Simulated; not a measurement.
# LiBr, LDA with spin-orbit coupling: a self-consistent calculation at fixed positions

Program: an electronic-structure code (development build), plane waves with its own PAW datasets. The cell matches entry 1011363 of the Crystallography Open Database, at 0.968 times its volume per atom.

## Input

Lengths are in Å, energies in eV and positions fractional. Keys for the starting density, mixing and convergence are left out.

```yaml
crystal:
  lattice:
    - [0.0, 2.71531115, 2.71531115]
    - [2.71531115, 0.0, 2.71531115]
    - [2.71531115, 2.71531115, 0.0]
  atoms:
    - { symbol: Li, position: [0.0, 0.0, 0.0] }
    - { symbol: Br, position: [0.5, 0.5, 0.5] }
kpoints:
  mp_grid: { grid: [6, 6, 6], shift: [0.0, 0.0, 0.0] }
magnetization:
  noncollinear: true
  spin_orbit: true
scf:
  occupations: { method: fermi_dirac }
hamiltonian:
  pseudopotentials: { kind: paw_fr }
  xc: lda
basis:
  ecutwfc: 420
```

## Result

- Free energy: -2898.9986 eV per cell, -1449.4993 eV per atom (its zero depends on the PAW datasets)
- Energy extrapolated to zero smearing: -2898.9986 eV per cell
- Valence electrons: 10
- k-points at the start of the run: 16
- Spin: spinor wavefunctions, with every site's spin moment under 0.01 μB

Electrons near each atom are the smooth valence density's integral over a sphere (radii in Å: Li 1.40, Br 1.40). The spheres may overlap, only waves up to 11 Å⁻¹ are summed, and the values aren't ionic charges.

| Atom | Electrons |
|---|---|
| Li 1 | 2.60 |
| Br 2 | 6.12 |

Long-wave Fourier components of the smooth valence density, as its integral over the cell times exp(-iG·r), in electrons:

| h k l | d, Å | Re | Im |
|---|---|---|---|
| 0 0 1 | 3.135 | -1.27 | 0.00 |
| 0 1 0 | 3.135 | -1.27 | 0.00 |
| 1 0 0 | 3.135 | -1.27 | 0.00 |
| 1 1 1 | 3.135 | -1.27 | 0.00 |
| 0 1 1 | 2.715 | 4.04 | 0.00 |
| 1 0 1 | 2.715 | 4.04 | 0.00 |
| 1 1 0 | 2.715 | 4.04 | 0.00 |
| 0 1 -1 | 1.920 | 2.04 | 0.00 |
| 1 0 -1 | 1.920 | 2.04 | 0.00 |
| 1 1 2 | 1.920 | 2.04 | 0.00 |
| 1 2 1 | 1.920 | 2.04 | 0.00 |
| 1 -1 0 | 1.920 | 2.04 | 0.00 |
| 2 1 1 | 1.920 | 2.04 | 0.00 |
| 0 1 2 | 1.637 | 1.26 | 0.00 |

This state isn't known to be the ground state.
